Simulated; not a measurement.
# SnRh2Tb, r2SCAN: a self-consistent calculation at fixed positions

Program: an electronic-structure code (development build), plane waves with its own PAW datasets. The cell is a known structure type with other elements put in, at an estimated volume. It was generated, and needn't be a real material.

## Input

Lengths are in Å, energies in eV and positions fractional. Keys for the starting density, mixing and convergence are left out.

```yaml
crystal:
  lattice:
    - [0.0, 3.369895, 3.369895]
    - [3.369895, 0.0, 3.369895]
    - [3.369895, 3.369895, 0.0]
  atoms:
    - { symbol: Sn, position: [0.0, 0.0, 0.0] }
    - { symbol: Rh, position: [0.25, 0.25, 0.25] }
    - { symbol: Rh, position: [0.75, 0.75, 0.75] }
    - { symbol: Tb, position: [0.5, 0.5, 0.5] }
kpoints:
  mp_grid: { grid: [5, 5, 5], shift: [0.0, 0.0, 0.0] }
magnetization:
  spin_polarized: false
scf:
  occupations: { method: fermi_dirac }
  lower_state_search: standard
hamiltonian:
  pseudopotentials: { kind: paw }
  xc: r2scan
basis:
  ecutwfc: 500
```

## Result

- Free energy: -28823.4410 eV per cell, -7205.8603 eV per atom (its zero depends on the PAW datasets)
- Energy extrapolated to zero smearing: -28823.3557 eV per cell
- Valence electrons: 67
- k-points at the start of the run: 63 (the crystal's symmetry wasn't imposed)
- Spin: not polarised

Electrons near each atom are the smooth valence density's integral over a sphere (radii in Å: Sn 1.40, Rh 1.40, Tb 1.40). The spheres may overlap, only waves up to 11 Å⁻¹ are summed, and the values aren't ionic charges.

| Atom | Electrons |
|---|---|
| Sn 1 | 12.27 |
| Rh 2 | 16.22 |
| Rh 3 | 16.22 |
| Tb 4 | 16.94 |

Long-wave Fourier components of the smooth valence density, as the integral over the cell of the density times exp(-iG·r), in electrons:

| h k l | d, Å | Re | Im |
|---|---|---|---|
| 0 0 1 | 3.891 | -3.88 | 0.00 |
| 0 1 0 | 3.891 | -3.88 | 0.00 |
| 1 0 0 | 3.891 | -3.88 | 0.00 |
| 1 1 1 | 3.891 | -3.88 | 0.00 |
| 0 1 1 | 3.370 | -2.00 | 0.00 |
| 1 0 1 | 3.370 | -2.00 | 0.00 |
| 1 1 0 | 3.370 | -2.00 | 0.00 |
| 0 1 -1 | 2.383 | 32.8 | 0.00 |
| 1 0 -1 | 2.383 | 32.8 | 0.00 |
| 1 1 2 | 2.383 | 32.8 | 0.00 |
| 1 2 1 | 2.383 | 32.8 | 0.00 |
| 1 -1 0 | 2.383 | 32.8 | 0.00 |
| 2 1 1 | 2.383 | 32.8 | 0.00 |
| 0 1 2 | 2.032 | -2.49 | 0.00 |

This state isn't known to be the ground state. Spin polarisation was switched off, and a magnetic state may lie much lower.
